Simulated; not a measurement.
# H2O2NiC2, a composed functional: a self-consistent calculation at fixed positions

Program: an electronic-structure code (development build), plane waves with its own PAW datasets. The cell is a known structure type with other elements put in, at an estimated volume. It was generated, and needn't be a real material.

## Input

Lengths are in Å, energies in eV and positions fractional. Keys for the starting density, mixing and convergence are left out.

```yaml
crystal:
  lattice:
    - [2.67198312, 0.0, 0.0]
    - [-1.33598648, 2.3140039, 0.0]
    - [0.0, 0.0, 28.09744003]
  atoms:
    - { symbol: H, position: [0.66667, 0.33333, 0.38552] }
    - { symbol: O, position: [0.66667, 0.33333, 0.41882] }
    - { symbol: Ni, position: [0.0, 0.0, 0.45953] }
    - { symbol: O, position: [0.33333, 0.66667, 0.49966] }
    - { symbol: H, position: [0.33333, 0.66667, 0.53303] }
    - { symbol: C, position: [0.0, 0.0, 0.61502] }
    - { symbol: C, position: [0.66667, 0.33333, 0.61502] }
kpoints:
  mp_grid: { grid: [8, 8, 1], shift: [0.0, 0.0, 0.0] }
magnetization:
  spin_polarized: false
scf:
  occupations: { method: fermi_dirac }
  lower_state_search: "off"
hamiltonian:
  pseudopotentials: { kind: paw }
  xc: { exchange: rpw86, correlation: pbe }
basis:
  ecutwfc: 420
```

## Result

- Free energy: -7550.7060 eV per cell, -1078.6723 eV per atom (its zero depends on the PAW datasets)
- Energy extrapolated to zero smearing: -7550.6127 eV per cell
- Valence electrons: 40
- k-points at the start of the run: 10
- Spin: not polarised

Electrons near each atom are the smooth valence density's integral over a sphere (radii in Å: H 0.66, O 0.95, Ni 1.38, C 1.06). The spheres may overlap, only waves up to 11 Å⁻¹ are summed, and the values aren't ionic charges.

| Atom | Electrons |
|---|---|
| H 1 | 1.13 |
| O 2 | 5.97 |
| Ni 3 | 18.93 |
| O 4 | 5.98 |
| H 5 | 1.12 |
| C 6 | 4.23 |
| C 7 | 4.22 |

Long-wave Fourier components of the smooth valence density, as its integral over the cell times exp(-iG·r), in electrons:

| h k l | d, Å | Re | Im |
|---|---|---|---|
| 0 0 1 | 28.097 | -36.2 | -2.62 |
| 0 0 2 | 14.049 | 26.5 | 6.54 |
| 0 0 3 | 9.366 | -14.6 | -11.9 |
| 0 0 4 | 7.024 | 4.82 | 17.4 |
| 0 0 5 | 5.620 | 0.57 | -20.8 |
| 0 0 6 | 4.683 | -1.65 | 20.7 |
| 0 0 7 | 4.014 | 0.45 | -16.8 |
| 0 0 8 | 3.512 | 0.62 | 10.6 |
| 0 0 9 | 3.122 | -0.05 | -4.40 |
| 0 0 10 | 2.810 | -2.23 | 0.04 |
| 0 0 11 | 2.554 | 5.12 | 1.76 |
| 0 0 12 | 2.341 | -7.32 | -1.60 |
| 1 0 0 | 2.314 | 8.52 | 1.43 |
| 1 -1 0 | 2.314 | 8.52 | -1.43 |

This state isn't known to be the ground state.
